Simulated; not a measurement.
# Ge4Nd4Sn2, PBE: a self-consistent calculation at fixed positions

Program: an electronic-structure code (development build), plane waves with its own PAW datasets. The cell is a known structure type with other elements put in, at an estimated volume. It was generated, and needn't be a real material.

## Input

Lengths are in Å, energies in eV and positions fractional. Keys for the starting density, mixing and convergence are left out.

```yaml
crystal:
  lattice:
    - [7.545502, 0.0, 0.0]
    - [0.0, 7.545502, 0.0]
    - [0.0, 0.0, 4.353461]
  atoms:
    - { symbol: Ge, position: [0.38086, 0.88086, 0.0] }
    - { symbol: Ge, position: [0.11914, 0.38086, 0.0] }
    - { symbol: Ge, position: [0.61914, 0.11914, 0.0] }
    - { symbol: Ge, position: [0.88086, 0.61914, 0.0] }
    - { symbol: Nd, position: [0.17894, 0.67894, 0.5] }
    - { symbol: Nd, position: [0.32106, 0.17894, 0.5] }
    - { symbol: Nd, position: [0.82106, 0.32106, 0.5] }
    - { symbol: Nd, position: [0.67894, 0.82106, 0.5] }
    - { symbol: Sn, position: [0.0, 0.0, 0.0] }
    - { symbol: Sn, position: [0.5, 0.5, 0.0] }
kpoints:
  mp_grid: { grid: [3, 3, 4], shift: [0.5, 0.5, 0.0] }
magnetization:
  spin_polarized: false
scf:
  occupations: { method: fermi_dirac }
  lower_state_search: "off"
hamiltonian:
  pseudopotentials: { kind: paw }
  xc: pbe
basis:
  ecutwfc: 420
```

## Result

- Free energy: -58553.4302 eV per cell, -5855.3430 eV per atom (its zero depends on the PAW datasets)
- Energy extrapolated to zero smearing: -58552.1997 eV per cell
- Valence electrons: 140
- k-points at the start of the run: 9
- Spin: not polarised

Electrons near each atom are the smooth valence density's integral over a sphere (radii in Å: Ge 1.40, Nd 1.40, Sn 1.40). The spheres may overlap, only waves up to 11 Å⁻¹ are summed, and the values aren't ionic charges.

| Atom | Electrons |
|---|---|
| Ge 1 | 13.03 |
| Ge 2 | 13.03 |
| Ge 3 | 13.03 |
| Ge 4 | 13.03 |
| Nd 5 | 11.55 |
| Nd 6 | 11.55 |
| Nd 7 | 11.55 |
| Nd 8 | 11.55 |
| Sn 9 | 12.23 |
| Sn 10 | 12.23 |

Long-wave Fourier components of the smooth valence density, as its integral over the cell times exp(-iG·r), in electrons:

| h k l | d, Å | Re | Im |
|---|---|---|---|
| 1 1 0 | 5.335 | -11.3 | 0.00 |
| 1 -1 0 | 5.335 | -11.3 | 0.00 |
| 0 0 1 | 4.354 | 29.5 | 0.00 |
| 0 2 0 | 3.773 | 1.64 | 0.00 |
| 2 0 0 | 3.773 | 1.64 | 0.00 |
| 1 2 0 | 3.374 | 7.17 | 0.00 |
| 1 -2 0 | 3.374 | -7.17 | 0.00 |
| 2 1 0 | 3.374 | -7.17 | 0.00 |
| 2 -1 0 | 3.374 | 7.17 | 0.00 |
| 1 1 1 | 3.373 | 1.38 | 0.00 |
| 1 1 -1 | 3.373 | 1.38 | 0.00 |
| 1 -1 1 | 3.373 | 1.38 | 0.00 |
| 1 -1 -1 | 3.373 | 1.38 | 0.00 |
| 0 2 1 | 2.851 | 33.5 | 0.00 |

This state isn't known to be the ground state.
